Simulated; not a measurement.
# CsF6PtRb2, PBE: a self-consistent calculation at fixed positions

Program: an electronic-structure code (development build), plane waves with its own PAW datasets. The cell is a known structure type with other elements put in, at an estimated volume. It was generated, and needn't be a real material.

## Input

Lengths are in Å, energies in eV and positions fractional. Keys for the starting density, mixing and convergence are left out.

```yaml
crystal:
  lattice:
    - [0.0, 4.472141, 4.472141]
    - [4.472141, 0.0, 4.472141]
    - [4.472141, 4.472141, 0.0]
  atoms:
    - { symbol: Cs, position: [0.5, 0.5, 0.5] }
    - { symbol: F, position: [0.776, 0.224, 0.224] }
    - { symbol: F, position: [0.224, 0.776, 0.224] }
    - { symbol: F, position: [0.224, 0.776, 0.776] }
    - { symbol: F, position: [0.776, 0.224, 0.776] }
    - { symbol: F, position: [0.224, 0.224, 0.776] }
    - { symbol: F, position: [0.776, 0.776, 0.224] }
    - { symbol: Pt, position: [0.0, 0.0, 0.0] }
    - { symbol: Rb, position: [0.25, 0.25, 0.25] }
    - { symbol: Rb, position: [0.75, 0.75, 0.75] }
kpoints:
  mp_grid: { grid: [4, 4, 4], shift: [0.0, 0.0, 0.0] }
magnetization:
  spin_polarized: false
scf:
  occupations: { method: gaussian, width: 0.0729 }
  lower_state_search: "off"
hamiltonian:
  pseudopotentials: { kind: paw }
  xc: pbe
basis:
  ecutwfc: 420
```

## Result

- Free energy: -29581.1925 eV per cell, -2958.1193 eV per atom (its zero depends on the PAW datasets)
- Energy extrapolated to zero smearing: -29581.1804 eV per cell
- Valence electrons: 87
- k-points at the start of the run: 8
- Spin: not polarised

Electrons near each atom are the smooth valence density's integral over a sphere (radii in Å: Cs 1.40, F 0.96, Pt 1.40, Rb 1.40). The spheres may overlap, only waves up to 11 Å⁻¹ are summed, and the values aren't ionic charges.

| Atom | Electrons |
|---|---|
| Cs 1 | 6.90 |
| F 2 | 6.73 |
| F 3 | 6.73 |
| F 4 | 6.73 |
| F 5 | 6.73 |
| F 6 | 6.73 |
| F 7 | 6.73 |
| Pt 8 | 17.39 |
| Rb 9 | 7.44 |
| Rb 10 | 7.44 |

Long-wave Fourier components of the smooth valence density, as its integral over the cell times exp(-iG·r), in electrons:

| h k l | d, Å | Re | Im |
|---|---|---|---|
| 0 0 1 | 5.164 | 15.1 | 0.00 |
| 0 1 0 | 5.164 | 15.1 | 0.00 |
| 1 0 0 | 5.164 | 15.1 | 0.00 |
| 1 1 1 | 5.164 | 15.1 | 0.00 |
| 0 1 1 | 4.472 | 20.6 | 0.00 |
| 1 0 1 | 4.472 | 20.6 | 0.00 |
| 1 1 0 | 4.472 | 20.6 | 0.00 |
| 0 1 -1 | 3.162 | 13.3 | 0.00 |
| 1 0 -1 | 3.162 | 13.3 | 0.00 |
| 1 1 2 | 3.162 | 13.3 | 0.00 |
| 1 2 1 | 3.162 | 13.3 | 0.00 |
| 1 -1 0 | 3.162 | 13.3 | 0.00 |
| 2 1 1 | 3.162 | 13.3 | 0.00 |
| 0 1 2 | 2.697 | 5.81 | 0.00 |

This state isn't known to be the ground state.
